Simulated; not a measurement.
# Sm6N2In2, PBEsol: a self-consistent calculation at fixed positions

Program: an electronic-structure code (development build), plane waves with its own PAW datasets. The cell is a slab in vacuum. It was generated, and needn't be a real material.

## Input

Lengths are in Å, energies in eV and positions fractional. Keys for the starting density, mixing and convergence are left out.

```yaml
crystal:
  lattice:
    - [4.935271, 0.0, 0.0]
    - [-0.008674, 4.854001, 0.0]
    - [0.0, 0.0, 17.784488]
  atoms:
    - { symbol: Sm, position: [0.972239, 0.4822, 0.06408] }
    - { symbol: Sm, position: [0.986552, 0.496252, 0.347728] }
    - { symbol: Sm, position: [0.510085, 0.99793, 0.078153] }
    - { symbol: Sm, position: [0.481454, 0.001195, 0.345339] }
    - { symbol: Sm, position: [0.4854, 0.517793, 0.224868] }
    - { symbol: Sm, position: [0.427645, 0.482405, 0.488125] }
    - { symbol: "N", position: [0.501847, 0.477815, 0.074472] }
    - { symbol: "N", position: [0.463749, 0.486785, 0.343067] }
    - { symbol: In, position: [0.979141, 0.014031, 0.196969] }
    - { symbol: In, position: [0.958516, 0.032085, 0.481036] }
kpoints:
  mp_grid: { grid: [4, 4, 1], shift: [0.5, 0.0, 0.0] }
magnetization:
  spin_polarized: false
scf:
  occupations: { method: gaussian, width: 0.2105 }
  lower_state_search: "off"
hamiltonian:
  pseudopotentials: { kind: paw }
  xc: pbesol
basis:
  ecutwfc: 420
```

## Result

- Free energy: -60655.3805 eV per cell, -6065.5381 eV per atom (its zero depends on the PAW datasets)
- Energy extrapolated to zero smearing: -60653.5882 eV per cell
- Valence electrons: 132
- k-points at the start of the run: 8
- Spin: not polarised

Electrons near each atom are the smooth valence density's integral over a sphere (radii in Å: Sm 1.40, N 1.02, In 1.40). The spheres may overlap, only waves up to 11 Å⁻¹ are summed, and the values aren't ionic charges.

| Atom | Electrons |
|---|---|
| Sm 1 | 13.76 |
| Sm 2 | 13.82 |
| Sm 3 | 13.80 |
| Sm 4 | 13.83 |
| Sm 5 | 13.93 |
| Sm 6 | 13.67 |
| N 7 | 4.71 |
| N 8 | 4.90 |
| In 9 | 11.53 |
| In 10 | 11.48 |

Long-wave Fourier components of the smooth valence density, as the integral over the cell of the density times exp(-iG·r), in electrons:

| h k l | d, Å | Re | Im |
|---|---|---|---|
| 0 0 1 | 17.785 | -9.64 | -75.9 |
| 0 0 2 | 8.892 | 11.7 | -1.78 |
| 0 0 3 | 5.928 | -1.92 | -26.8 |
| 1 0 0 | 4.935 | -11.6 | -0.83 |
| 0 1 0 | 4.854 | -12.3 | -5.58 |
| 1 0 1 | 4.756 | 0.91 | 14.9 |
| 1 0 -1 | 4.756 | 0.66 | -2.29 |
| 0 1 1 | 4.683 | 0.33 | 8.47 |
| 0 1 -1 | 4.683 | 2.78 | -4.39 |
| 0 0 4 | 4.446 | 4.84 | -20.4 |
| 1 0 2 | 4.315 | 7.18 | -0.92 |
| 1 0 -2 | 4.315 | -0.88 | 0.61 |
| 0 1 2 | 4.261 | -1.52 | -8.55 |
| 0 1 -2 | 4.261 | -1.31 | -0.62 |

This state isn't known to be the ground state. Spin polarisation was switched off, and a magnetic state may lie much lower.
